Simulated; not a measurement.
# V2LuO3, r2SCAN: a self-consistent calculation at fixed positions

Program: an electronic-structure code (development build), plane waves with its own PAW datasets. The cell is a known structure type with other elements put in, at an estimated volume. It was generated, and needn't be a real material.

## Input

Lengths are in Å, energies in eV and positions fractional. Keys for the starting density, mixing and convergence are left out.

```yaml
crystal:
  lattice:
    - [2.79878547, 4.84763753, 0.0]
    - [-2.79878547, 4.84763753, 0.0]
    - [0.0, 0.0, 3.76397495]
  atoms:
    - { symbol: V, position: [0.3333, 0.3334, 0.5], spin: 2.0 }
    - { symbol: V, position: [0.6666, 0.6667, 0.5], spin: -2.0 }
    - { symbol: Lu, position: [0.0, 0.0, 0.0] }
    - { symbol: O, position: [0.5, 0.5, 0.0] }
    - { symbol: O, position: [0.5, 0.0, 0.0] }
    - { symbol: O, position: [0.0, 0.5, 0.0] }
kpoints:
  mp_grid: { grid: [4, 4, 5], shift: [0.0, 0.0, 0.5] }
magnetization:
  spin_polarized: true
scf:
  occupations: { method: fermi_dirac, width: 0.0562 }
hamiltonian:
  pseudopotentials: { kind: paw }
  xc: r2scan
basis:
  ecutwfc: 500
```

## Result

- Free energy: -22283.4420 eV per cell, -3713.9070 eV per atom (its zero depends on the PAW datasets)
- Energy extrapolated to zero smearing: -22283.4322 eV per cell
- Valence electrons: 69
- k-points at the start of the run: 30
- Spin: collinear
- Total spin moment of the cell: about -0.1 μB

Electrons near each atom are the smooth valence density's integral over a sphere (radii in Å: V 1.40, Lu 1.40, O 0.95). The spheres may overlap, only waves up to 11 Å⁻¹ are summed, and the values aren't ionic charges. The spin moments are the program's own, from other spheres that don't overlap.

| Atom | Electrons | Spin moment, μB |
|---|---|---|
| V 1 | 11.47 | 2.30 |
| V 2 | 11.47 | -2.31 |
| Lu 3 | 22.50 | -0.02 |
| O 4 | 5.52 | -0.01 |
| O 5 | 5.52 | -0.01 |
| O 6 | 5.52 | -0.01 |

Long-wave Fourier components of the smooth valence density, as its integral over the cell times exp(-iG·r), in electrons:

| h k l | d, Å | Re | Im |
|---|---|---|---|
| 0 1 0 | 4.848 | 4.91 | 0.00 |
| 1 0 0 | 4.848 | 4.91 | 0.00 |
| 1 1 0 | 4.848 | 4.92 | 0.00 |
| 0 0 1 | 3.764 | 15.4 | 0.00 |
| 0 1 1 | 2.973 | 20.7 | 0.00 |
| 0 1 -1 | 2.973 | 20.7 | 0.00 |
| 1 0 1 | 2.973 | 20.7 | 0.00 |
| 1 0 -1 | 2.973 | 20.7 | 0.00 |
| 1 1 1 | 2.973 | 20.7 | 0.00 |
| 1 1 -1 | 2.973 | 20.7 | 0.00 |
| 1 -1 0 | 2.799 | 27.9 | 0.01 |
| 1 2 0 | 2.799 | 27.9 | 0.00 |
| 2 1 0 | 2.799 | 27.9 | 0.00 |
| 0 2 0 | 2.424 | 19.3 | 0.00 |

This state isn't known to be the ground state.
